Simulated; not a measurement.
# Pb2Ho2, PBE +U: a self-consistent calculation at fixed positions

Program: an electronic-structure code (development build), plane waves with its own PAW datasets. The cell is a known structure type with other elements put in, at an estimated volume. It was generated, and needn't be a real material.

## Input

Lengths are in Å, energies in eV and positions fractional. Keys for the starting density, mixing and convergence are left out.

```yaml
crystal:
  lattice:
    - [2.94188122, 2.94188122, 5.88376244]
    - [5.88376244, 2.94188122, 2.94188122]
    - [2.94188122, 5.88376244, 2.94188122]
  atoms:
    - { symbol: Pb, position: [0.25, 0.25, 0.25] }
    - { symbol: Pb, position: [0.75, 0.75, 0.75] }
    - { symbol: Ho, position: [0.0, 0.0, 0.0], spin: 4.0 }
    - { symbol: Ho, position: [0.5, 0.5, 0.5], spin: -4.0 }
kpoints:
  mp_grid: { grid: [5, 5, 5], shift: [0.5, 0.5, 0.5] }
magnetization:
  spin_polarized: true
scf:
  occupations: { method: fermi_dirac }
hamiltonian:
  pseudopotentials: { kind: paw }
  xc: pbe
  hubbard:
    projectors: all-electron-ortho-atomic
    sites: [{ species: Ho, l: f, u_eff: 4.91 }]
basis:
  ecutwfc: 420
```

## Result

- Free energy: -46450.4845 eV per cell, -11612.6211 eV per atom (its zero depends on the PAW datasets)
- Energy extrapolated to zero smearing: -46450.4369 eV per cell
- Valence electrons: 70
- k-points at the start of the run: 63 (the crystal's symmetry wasn't imposed)
- Spin: collinear
- Total spin moment of the cell: about 0.0 μB

Electrons near each atom are the smooth valence density's integral over a sphere (radii in Å: Pb 1.40, Ho 1.40). The spheres may overlap, only waves up to 11 Å⁻¹ are summed, and the values aren't ionic charges. The spin moments are the program's own, from other spheres that don't overlap.

| Atom | Electrons | Spin moment, μB |
|---|---|---|
| Pb 1 | 12.41 | 0.00 |
| Pb 2 | 12.41 | 0.00 |
| Ho 3 | 18.94 | 4.06 |
| Ho 4 | 18.94 | -4.06 |

Long-wave Fourier components of the smooth valence density, as its integral over the cell times exp(-iG·r), in electrons:

| h k l | d, Å | Re | Im |
|---|---|---|---|
| 0 1 1 | 3.397 | 12.0 | 0.00 |
| 1 0 1 | 3.397 | 12.0 | 0.00 |
| 1 1 0 | 3.397 | 12.0 | 0.00 |
| 2 2 2 | 3.397 | 12.0 | 0.00 |
| 1 2 1 | 2.942 | 41.0 | 0.00 |
| 1 1 2 | 2.942 | 41.0 | 0.00 |
| 2 1 1 | 2.942 | 41.0 | 0.00 |
| 3 3 2 | 2.080 | 28.4 | 0.00 |
| 2 3 3 | 2.080 | 28.4 | 0.00 |
| 3 2 3 | 2.080 | 28.4 | 0.00 |
| 0 1 -1 | 2.080 | 28.4 | 0.00 |
| 1 0 -1 | 2.080 | 28.4 | 0.00 |
| 1 -1 0 | 2.080 | 28.4 | 0.00 |
| 2 3 1 | 1.774 | 9.17 | 0.00 |

This state isn't known to be the ground state. An open f shell has many self-consistent states, and a run often ends in a higher one.
